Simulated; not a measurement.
# Ba2Na2O6B2, r2SCAN: a self-consistent calculation at fixed positions

Program: an electronic-structure code (development build), plane waves with its own PAW datasets. The cell matches entry 2003991 of the Crystallography Open Database, at 0.972 times its volume per atom.

## Input

Lengths are in Å, energies in eV and positions fractional. Keys for the starting density, mixing and convergence are left out.

```yaml
crystal:
  lattice:
    - [4.73593985, 2.75260096, 0.0]
    - [4.73593985, -2.75260096, 0.0]
    - [0.94176896, 0.0, -6.04852978]
  atoms:
    - { symbol: Ba, position: [0.6666, 0.6666, 0.2564] }
    - { symbol: Ba, position: [0.3334, 0.3334, 0.7436] }
    - { symbol: Na, position: [0.0, 0.0, 0.0] }
    - { symbol: Na, position: [0.0, 0.0, 0.5] }
    - { symbol: O, position: [0.7977, 0.7977, 0.822] }
    - { symbol: O, position: [0.2023, 0.2023, 0.178] }
    - { symbol: O, position: [0.8153, 0.3893, 0.709] }
    - { symbol: O, position: [0.6107, 0.1847, 0.291] }
    - { symbol: O, position: [0.1847, 0.6107, 0.291] }
    - { symbol: O, position: [0.3893, 0.8153, 0.709] }
    - { symbol: B, position: [0.668, 0.668, 0.743] }
    - { symbol: B, position: [0.332, 0.332, 0.257] }
kpoints:
  mp_grid: { grid: [4, 4, 3], shift: [0.0, 0.0, 0.5] }
magnetization:
  spin_polarized: false
scf:
  occupations: { method: cold, width: 0.0343 }
  lower_state_search: "off"
hamiltonian:
  pseudopotentials: { kind: paw }
  xc: r2scan
basis:
  ecutwfc: 500
```

## Result

- Free energy: -18647.9591 eV per cell, -1553.9966 eV per atom (its zero depends on the PAW datasets)
- Energy extrapolated to zero smearing: -18647.9591 eV per cell
- Valence electrons: 80
- k-points at the start of the run: 17
- Spin: not polarised

Electrons near each atom are the smooth valence density's integral over a sphere (radii in Å: Ba 1.40, Na 1.40, O 0.95, B 1.15). The spheres may overlap, only waves up to 11 Å⁻¹ are summed, and the values aren't ionic charges.

| Atom | Electrons |
|---|---|
| Ba 1 | 7.40 |
| Ba 2 | 7.40 |
| Na 3 | 8.40 |
| Na 4 | 8.45 |
| O 5 | 5.88 |
| O 6 | 5.88 |
| O 7 | 5.91 |
| O 8 | 5.91 |
| O 9 | 5.91 |
| O 10 | 5.91 |
| B 11 | 5.55 |
| B 12 | 5.55 |

Long-wave Fourier components of the smooth valence density, as the integral over the cell of the density times exp(-iG·r), in electrons:

| h k l | d, Å | Re | Im |
|---|---|---|---|
| 0 0 1 | 6.048 | -1.65 | 0.00 |
| 0 1 0 | 4.745 | 6.57 | 0.00 |
| 1 0 0 | 4.745 | 6.57 | 0.00 |
| 1 1 0 | 4.680 | 4.40 | 0.00 |
| 1 1 1 | 4.012 | 2.86 | 0.00 |
| 0 1 1 | 3.883 | -3.15 | 0.00 |
| 1 0 1 | 3.883 | -3.15 | 0.00 |
| 0 1 -1 | 3.599 | 8.59 | 0.00 |
| 1 0 -1 | 3.599 | 8.59 | 0.00 |
| 1 1 -1 | 3.453 | -13.2 | 0.00 |
| 0 0 2 | 3.024 | -17.9 | 0.00 |
| 1 -1 0 | 2.753 | 13.7 | 0.00 |
| 1 1 2 | 2.739 | 5.13 | 0.00 |
| 1 2 0 | 2.714 | 14.9 | 0.00 |

This state isn't known to be the ground state.
